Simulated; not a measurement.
# Li4Ga4S8, PBE: a self-consistent calculation at fixed positions

Program: an electronic-structure code (development build), plane waves with its own PAW datasets. The cell is a slab in vacuum. It was generated, and needn't be a real material.

## Input

Lengths are in Å, energies in eV and positions fractional. Keys for the starting density, mixing and convergence are left out.

```yaml
crystal:
  lattice:
    - [6.699348, 0.0, 0.0]
    - [-0.029693, -6.301458, 0.0]
    - [0.0, 0.0, 20.256878]
  atoms:
    - { symbol: Li, position: [0.419348, 0.097608, 0.267366] }
    - { symbol: Li, position: [0.637082, 0.620753, 0.149696] }
    - { symbol: Li, position: [0.077636, 0.643409, 0.043836] }
    - { symbol: Li, position: [0.935395, 0.127742, 0.334587] }
    - { symbol: Ga, position: [0.085837, 0.641565, 0.248595] }
    - { symbol: Ga, position: [0.919476, 0.113606, 0.133752] }
    - { symbol: Ga, position: [0.456891, 0.113151, 0.05027] }
    - { symbol: Ga, position: [0.590984, 0.586935, 0.338819] }
    - { symbol: S, position: [0.101073, 0.978402, 0.056905] }
    - { symbol: S, position: [0.941264, 0.470287, 0.330832] }
    - { symbol: S, position: [0.438275, 0.493448, 0.256563] }
    - { symbol: S, position: [0.595578, 0.956326, 0.148858] }
    - { symbol: S, position: [0.102649, 0.919681, 0.239849] }
    - { symbol: S, position: [0.895678, 0.445645, 0.161415] }
    - { symbol: S, position: [0.446486, 0.478252, 0.042219] }
    - { symbol: S, position: [0.597788, 0.966611, 0.343499] }
kpoints:
  mp_grid: { grid: [3, 3, 1], shift: [0.0, 0.5, 0.0] }
magnetization:
  spin_polarized: false
scf:
  occupations: { method: fermi_dirac }
  lower_state_search: "off"
hamiltonian:
  pseudopotentials: { kind: paw }
  xc: pbe
basis:
  ecutwfc: 420
```

## Result

- Free energy: -23174.5956 eV per cell, -1448.4122 eV per atom (its zero depends on the PAW datasets)
- Energy extrapolated to zero smearing: -23174.5817 eV per cell
- Valence electrons: 112
- k-points at the start of the run: 5
- Spin: not polarised

Electrons near each atom are the smooth valence density's integral over a sphere (radii in Å: Li 1.40, Ga 1.40, S 1.32). The spheres may overlap, only waves up to 11 Å⁻¹ are summed, and the values aren't ionic charges.

| Atom | Electrons |
|---|---|
| Li 1 | 2.99 |
| Li 2 | 3.30 |
| Li 3 | 2.70 |
| Li 4 | 2.84 |
| Ga 5 | 12.93 |
| Ga 6 | 12.23 |
| Ga 7 | 11.78 |
| Ga 8 | 12.14 |
| S 9 | 5.42 |
| S 10 | 5.40 |
| S 11 | 5.48 |
| S 12 | 5.28 |
| S 13 | 5.93 |
| S 14 | 5.46 |
| S 15 | 5.17 |
| S 16 | 5.27 |

Long-wave Fourier components of the smooth valence density, as its integral over the cell times exp(-iG·r), in electrons:

| h k l | d, Å | Re | Im |
|---|---|---|---|
| 0 0 1 | 20.257 | 28.6 | -81.2 |
| 0 0 2 | 10.128 | -23.2 | -17.0 |
| 0 0 3 | 6.752 | 17.3 | -7.13 |
| 1 0 0 | 6.699 | -1.15 | 4.52 |
| 1 0 1 | 6.361 | 6.94 | -11.9 |
| 1 0 -1 | 6.361 | -5.14 | -1.63 |
| 0 1 0 | 6.301 | 0.20 | 2.35 |
| 0 1 1 | 6.017 | 22.8 | -6.27 |
| 0 1 -1 | 6.017 | 8.66 | -16.8 |
| 1 0 2 | 5.588 | -17.0 | -14.6 |
| 1 0 -2 | 5.588 | -10.8 | 7.07 |
| 0 1 2 | 5.351 | 2.66 | -33.9 |
| 0 1 -2 | 5.351 | 27.4 | 4.14 |
| 0 0 4 | 5.064 | -3.20 | -29.5 |

This state isn't known to be the ground state.
